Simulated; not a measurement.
# O3VCa, PBEsol with spin-orbit coupling: a self-consistent calculation at fixed positions

Program: an electronic-structure code (development build), plane waves with its own PAW datasets. The cell is a known structure type with other elements put in, at an estimated volume. It was generated, and needn't be a real material.

## Input

Lengths are in Å, energies in eV and positions fractional. Keys for the starting density, mixing and convergence are left out.

```yaml
crystal:
  lattice:
    - [3.987494, 0.0, 0.0]
    - [0.0, 3.987494, 0.0]
    - [0.0, 0.0, 3.987494]
  atoms:
    - { symbol: O, position: [0.5, 0.5, 0.0] }
    - { symbol: O, position: [0.0, 0.5, 0.5] }
    - { symbol: O, position: [0.5, 0.0, 0.5] }
    - { symbol: V, position: [0.5, 0.5, 0.5], spin: 2, spin_axis: [0.03616, -0.67088, 0.74069] }
    - { symbol: Ca, position: [0.0, 0.0, 0.0] }
kpoints:
  mp_grid: { grid: [5, 5, 5], shift: [0.0, 0.0, 0.0] }
magnetization:
  noncollinear: true
  spin_orbit: true
scf:
  occupations: { method: fermi_dirac, width: 0.0132 }
hamiltonian:
  pseudopotentials: { kind: paw_fr }
  xc: pbesol
basis:
  ecutwfc: 420
```

## Result

- Free energy: -6367.1505 eV per cell, -1273.4301 eV per atom (its zero depends on the PAW datasets)
- Energy extrapolated to zero smearing: -6367.1491 eV per cell
- Valence electrons: 41
- k-points at the start of the run: 63
- Spin: spinor wavefunctions
- Total spin moment of the cell: about (0.0, -0.5, 0.6) μB

Electrons near each atom are the smooth valence density's integral over a sphere (radii in Å: O 0.95, V 1.40, Ca 1.40). The spheres may overlap, only waves up to 11 Å⁻¹ are summed, and the values aren't ionic charges. The spin moments are the program's own, under a smooth weight round each atom that overlaps its neighbours', so an atom can show some of a neighbour's spin and they needn't add up to the total.

| Atom | Electrons | Spin moment (x, y, z), μB |
|---|---|---|
| O 1 | 5.62 | 0.00, -0.04, 0.04 |
| O 2 | 5.62 | 0.00, -0.04, 0.04 |
| O 3 | 5.62 | 0.00, -0.04, 0.04 |
| V 4 | 12.84 | 0.02, -0.45, 0.49 |
| Ca 5 | 8.27 | 0.00, 0.00, 0.00 |

Long-wave Fourier components of the smooth valence density, as its integral over the cell times exp(-iG·r), in electrons:

| h k l | d, Å | Re | Im |
|---|---|---|---|
| 0 0 1 | 3.987 | -8.02 | 0.00 |
| 0 1 0 | 3.987 | -8.02 | 0.00 |
| 1 0 0 | 3.987 | -8.02 | 0.00 |
| 0 1 1 | 2.820 | 8.77 | 0.00 |
| 0 1 -1 | 2.820 | 8.77 | 0.00 |
| 1 0 1 | 2.820 | 8.77 | 0.00 |
| 1 0 -1 | 2.820 | 8.77 | 0.00 |
| 1 1 0 | 2.820 | 8.77 | 0.00 |
| 1 -1 0 | 2.820 | 8.77 | 0.00 |
| 1 1 1 | 2.302 | 8.45 | 0.00 |
| 1 1 -1 | 2.302 | 8.45 | 0.00 |
| 1 -1 1 | 2.302 | 8.45 | 0.00 |
| 1 -1 -1 | 2.302 | 8.45 | 0.00 |
| 0 0 2 | 1.994 | 18.0 | 0.00 |

This state isn't known to be the ground state.
